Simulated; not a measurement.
# YCa, PBE0: a self-consistent calculation at fixed positions

Program: an electronic-structure code (development build), plane waves with its own PAW datasets. The cell is a known structure type with other elements put in, at an estimated volume. It was generated, and needn't be a real material.

## Input

Lengths are in Å, energies in eV and positions fractional. Keys for the starting density, mixing and convergence are left out.

```yaml
crystal:
  lattice:
    - [3.902008, 0.0, 0.0]
    - [0.0, 3.902008, 0.0]
    - [0.0, 0.0, 3.902008]
  atoms:
    - { symbol: "Y", position: [0.0, 0.0, 0.0] }
    - { symbol: Ca, position: [0.5, 0.5, 0.5] }
kpoints:
  mp_grid: { grid: [3, 3, 3], shift: [0, 0, 0] }
magnetization:
  spin_polarized: false
scf:
  occupations: { method: fermi_dirac }
hamiltonian:
  pseudopotentials: { kind: paw }
  xc: pbe0
basis:
  ecutwfc: 420
```

## Result

The hybrid ran on the mesh above. Its free energy and density were then corrected to a 5×5×5 mesh, by adding the change that a PBE run showed between the two meshes.

- Free energy: -5667.7854 eV per cell, -2833.8927 eV per atom (its zero depends on the PAW datasets)
- Valence electrons: 21
- k-points at the start of the run: 4
- Spin: not polarised

Electrons near each atom are the smooth valence density's integral over a sphere (radii in Å: Y 1.40, Ca 1.40). The spheres may overlap, only waves up to 11 Å⁻¹ are summed, and the values aren't ionic charges.

| Atom | Electrons |
|---|---|
| Y 1 | 8.86 |
| Ca 2 | 8.52 |

Long-wave Fourier components of the smooth valence density, as its integral over the cell times exp(-iG·r), in electrons:

| h k l | d, Å | Re | Im |
|---|---|---|---|
| 0 0 1 | 3.902 | -0.04 | 0.00 |
| 0 1 0 | 3.902 | -0.04 | 0.00 |
| 1 0 0 | 3.902 | -0.04 | 0.00 |
| 0 1 1 | 2.759 | 9.82 | 0.00 |
| 0 1 -1 | 2.759 | 9.82 | 0.00 |
| 1 0 1 | 2.759 | 9.82 | 0.00 |
| 1 0 -1 | 2.759 | 9.82 | 0.00 |
| 1 1 0 | 2.759 | 9.82 | 0.00 |
| 1 -1 0 | 2.759 | 9.82 | 0.00 |
| 1 1 1 | 2.253 | -0.64 | 0.00 |
| 1 1 -1 | 2.253 | -0.64 | 0.00 |
| 1 -1 1 | 2.253 | -0.64 | 0.00 |
| 1 -1 -1 | 2.253 | -0.64 | 0.00 |
| 0 0 2 | 1.951 | 6.39 | 0.00 |

This state isn't known to be the ground state.
